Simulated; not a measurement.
# I3Au3La3, PBE with spin-orbit coupling: a self-consistent calculation at fixed positions

Program: an electronic-structure code (development build), plane waves with its own PAW datasets. The cell is a known structure type with other elements put in, at an estimated volume. It was generated, and needn't be a real material.

## Input

Lengths are in Å, energies in eV and positions fractional. Keys for the starting density, mixing and convergence are left out.

```yaml
crystal:
  lattice:
    - [4.212409, 7.296105, 0.0]
    - [-4.212409, 7.296105, 0.0]
    - [0.0, 0.0, 4.456731]
  atoms:
    - { symbol: I, position: [0.75076, 0.24924, 0.5] }
    - { symbol: I, position: [0.24924, 0.0, 0.5] }
    - { symbol: I, position: [0.0, 0.75076, 0.5] }
    - { symbol: Au, position: [0.0, 0.0, 0.0] }
    - { symbol: La, position: [0.40929, 0.59071, 0.0] }
    - { symbol: La, position: [0.59071, 0.0, 0.0] }
    - { symbol: La, position: [0.0, 0.40929, 0.0] }
    - { symbol: Au, position: [0.6667, 0.6666, 0.5] }
    - { symbol: Au, position: [0.3333, 0.3334, 0.5] }
kpoints:
  mp_grid: { grid: [3, 3, 4], shift: [0.0, 0.0, 0.5] }
magnetization:
  noncollinear: true
  spin_orbit: true
scf:
  occupations: { method: fermi_dirac }
hamiltonian:
  pseudopotentials: { kind: paw_fr }
  xc: pbe
basis:
  ecutwfc: 420
```

## Result

- Free energy: -80879.6010 eV per cell, -8986.6223 eV per atom (its zero depends on the PAW datasets)
- Energy extrapolated to zero smearing: -80879.4636 eV per cell
- Valence electrons: 141
- k-points at the start of the run: 8
- Spin: spinor wavefunctions, with every site's spin moment under 0.01 μB

Electrons near each atom are the smooth valence density's integral over a sphere (radii in Å: I 1.40, Au 1.40, La 1.40). The spheres may overlap, only waves up to 11 Å⁻¹ are summed, and the values aren't ionic charges.

| Atom | Electrons |
|---|---|
| I 1 | 15.07 |
| I 2 | 15.07 |
| I 3 | 15.07 |
| Au 4 | 17.84 |
| La 5 | 8.07 |
| La 6 | 8.07 |
| La 7 | 8.07 |
| Au 8 | 17.79 |
| Au 9 | 17.79 |

Long-wave Fourier components of the smooth valence density, as its integral over the cell times exp(-iG·r), in electrons:

| h k l | d, Å | Re | Im |
|---|---|---|---|
| 0 1 0 | 7.296 | 9.30 | 0.00 |
| 1 0 0 | 7.296 | 9.32 | 0.00 |
| 1 1 0 | 7.296 | 9.32 | 0.00 |
| 0 0 1 | 4.457 | -34.8 | 0.00 |
| 1 -1 0 | 4.212 | 24.1 | -13.1 |
| 1 2 0 | 4.212 | 24.1 | -13.1 |
| 2 1 0 | 4.212 | 24.1 | 13.1 |
| 0 1 1 | 3.803 | 12.0 | 0.00 |
| 0 1 -1 | 3.803 | 12.0 | 0.00 |
| 1 0 1 | 3.803 | 12.0 | 0.00 |
| 1 0 -1 | 3.803 | 12.0 | 0.00 |
| 1 1 1 | 3.803 | 12.0 | 0.00 |
| 1 1 -1 | 3.803 | 12.0 | 0.00 |
| 0 2 0 | 3.648 | -2.08 | 0.00 |

This state isn't known to be the ground state.
